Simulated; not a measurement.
# Ag2La2, LDA with spin-orbit coupling: a self-consistent calculation at fixed positions

Program: an electronic-structure code (development build), plane waves with its own PAW datasets. The cell is a known structure type with other elements put in, then strained and with its atoms displaced. It was generated, and needn't be a real material.

## Input

Lengths are in Å, energies in eV and positions fractional. Keys for the starting density, mixing and convergence are left out.

```yaml
crystal:
  lattice:
    - [4.257573, -0.002771, 0.003392]
    - [2.132685, -6.004039, 0.01086]
    - [-0.003865, 0.007424, -4.848034]
  atoms:
    - { symbol: Ag, position: [0.456176, 0.121966, 0.001408] }
    - { symbol: Ag, position: [0.5832, 0.830012, 0.512407] }
    - { symbol: La, position: [0.148472, 0.660263, 0.99988] }
    - { symbol: La, position: [0.853731, 0.327007, 0.5075] }
kpoints:
  mp_grid: { grid: [5, 3, 4], shift: [0.5, 0.5, 0.0] }
magnetization:
  noncollinear: true
  spin_orbit: true
scf:
  occupations: { method: fermi_dirac, width: 0.0117 }
hamiltonian:
  pseudopotentials: { kind: paw_fr }
  xc: lda
basis:
  ecutwfc: 420
```

## Result

- Free energy: -27083.4882 eV per cell, -6770.8721 eV per atom (its zero depends on the PAW datasets)
- Energy extrapolated to zero smearing: -27083.4877 eV per cell
- Valence electrons: 60
- k-points at the start of the run: 31
- Spin: spinor wavefunctions, with every site's spin moment under 0.01 μB

Electrons near each atom are the smooth valence density's integral over a sphere (radii in Å: Ag 1.40, La 1.40). The spheres may overlap, only waves up to 11 Å⁻¹ are summed, and the values aren't ionic charges.

| Atom | Electrons |
|---|---|
| Ag 1 | 18.03 |
| Ag 2 | 18.06 |
| La 3 | 8.13 |
| La 4 | 8.13 |

Long-wave Fourier components of the smooth valence density, as its integral over the cell times exp(-iG·r), in electrons:

| h k l | d, Å | Re | Im |
|---|---|---|---|
| 0 1 0 | 6.003 | 12.2 | 2.79 |
| 0 0 1 | 4.848 | 0.06 | 1.46 |
| 1 1 0 | 4.014 | -21.4 | -0.55 |
| 1 0 0 | 4.011 | -20.3 | 3.36 |
| 0 1 -1 | 3.777 | 3.99 | -13.7 |
| 0 1 1 | 3.766 | 2.26 | -13.0 |
| 1 1 -1 | 3.096 | -1.39 | 21.0 |
| 1 0 -1 | 3.091 | -0.64 | -15.9 |
| 1 0 1 | 3.090 | -2.01 | -17.2 |
| 1 1 1 | 3.088 | 0.11 | 19.6 |
| 0 2 0 | 3.001 | -10.4 | -2.32 |
| 1 2 0 | 2.918 | -10.7 | -1.12 |
| 1 -1 0 | 2.914 | -13.4 | 2.01 |
| 0 2 -1 | 2.555 | 7.62 | -24.7 |

This state isn't known to be the ground state.
